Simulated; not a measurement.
# Ge2Ag2Ba, LDA: a self-consistent calculation at fixed positions

Program: an electronic-structure code (development build), plane waves with its own PAW datasets. The cell is strained, with displaced atoms. It was generated, and needn't be a real material.

## Input

Lengths are in Å, energies in eV and positions fractional. Keys for the starting density, mixing and convergence are left out.

```yaml
crystal:
  lattice:
    - [0.178635, 4.563952, -0.008241]
    - [4.627159, 0.178635, 0.134105]
    - [2.246392, 2.380911, -5.488563]
  atoms:
    - { symbol: Ge, position: [0.333705, 0.324323, 0.261005] }
    - { symbol: Ge, position: [0.630751, 0.624465, 0.730646] }
    - { symbol: Ag, position: [0.718504, 0.275148, 0.527217] }
    - { symbol: Ag, position: [0.238149, 0.814247, 0.463334] }
    - { symbol: Ba, position: [0.048133, 0.946428, 0.998498] }
kpoints:
  mp_grid: { grid: [4, 4, 3], shift: [0.5, 0.5, 0.0] }
magnetization:
  spin_polarized: false
scf:
  occupations: { method: gaussian, width: 0.0499 }
  lower_state_search: "off"
hamiltonian:
  pseudopotentials: { kind: paw }
  xc: lda
basis:
  ecutwfc: 420
```

## Result

- Free energy: -29127.9717 eV per cell, -5825.5943 eV per atom (its zero depends on the PAW datasets)
- Energy extrapolated to zero smearing: -29127.9712 eV per cell
- Valence electrons: 76
- k-points at the start of the run: 24
- Spin: not polarised

Electrons near each atom are the smooth valence density's integral over a sphere (radii in Å: Ge 1.40, Ag 1.40, Ba 1.40). The spheres may overlap, only waves up to 11 Å⁻¹ are summed, and the values aren't ionic charges.

| Atom | Electrons |
|---|---|
| Ge 1 | 13.03 |
| Ge 2 | 12.97 |
| Ag 3 | 18.21 |
| Ag 4 | 18.24 |
| Ba 5 | 7.40 |

Long-wave Fourier components of the smooth valence density, as its integral over the cell times exp(-iG·r), in electrons:

| h k l | d, Å | Re | Im |
|---|---|---|---|
| 0 0 1 | 5.545 | -28.0 | -0.97 |
| 0 1 0 | 4.347 | -4.30 | -1.30 |
| 1 0 1 | 4.223 | -15.6 | -4.65 |
| 1 0 0 | 4.202 | -10.1 | -3.42 |
| 0 1 1 | 4.173 | -9.24 | -1.85 |
| 1 1 1 | 3.374 | -3.68 | 9.27 |
| 1 -1 0 | 3.121 | -1.01 | -13.6 |
| 0 1 -1 | 2.968 | 12.0 | 5.76 |
| 1 1 0 | 2.931 | 21.9 | -4.98 |
| 1 0 2 | 2.880 | 24.7 | 2.98 |
| 1 0 -1 | 2.860 | 25.2 | 1.09 |
| 1 1 2 | 2.836 | 28.6 | -1.20 |
| 0 1 2 | 2.807 | 9.57 | 5.38 |
| 0 0 2 | 2.772 | 6.42 | 0.39 |

This state isn't known to be the ground state.
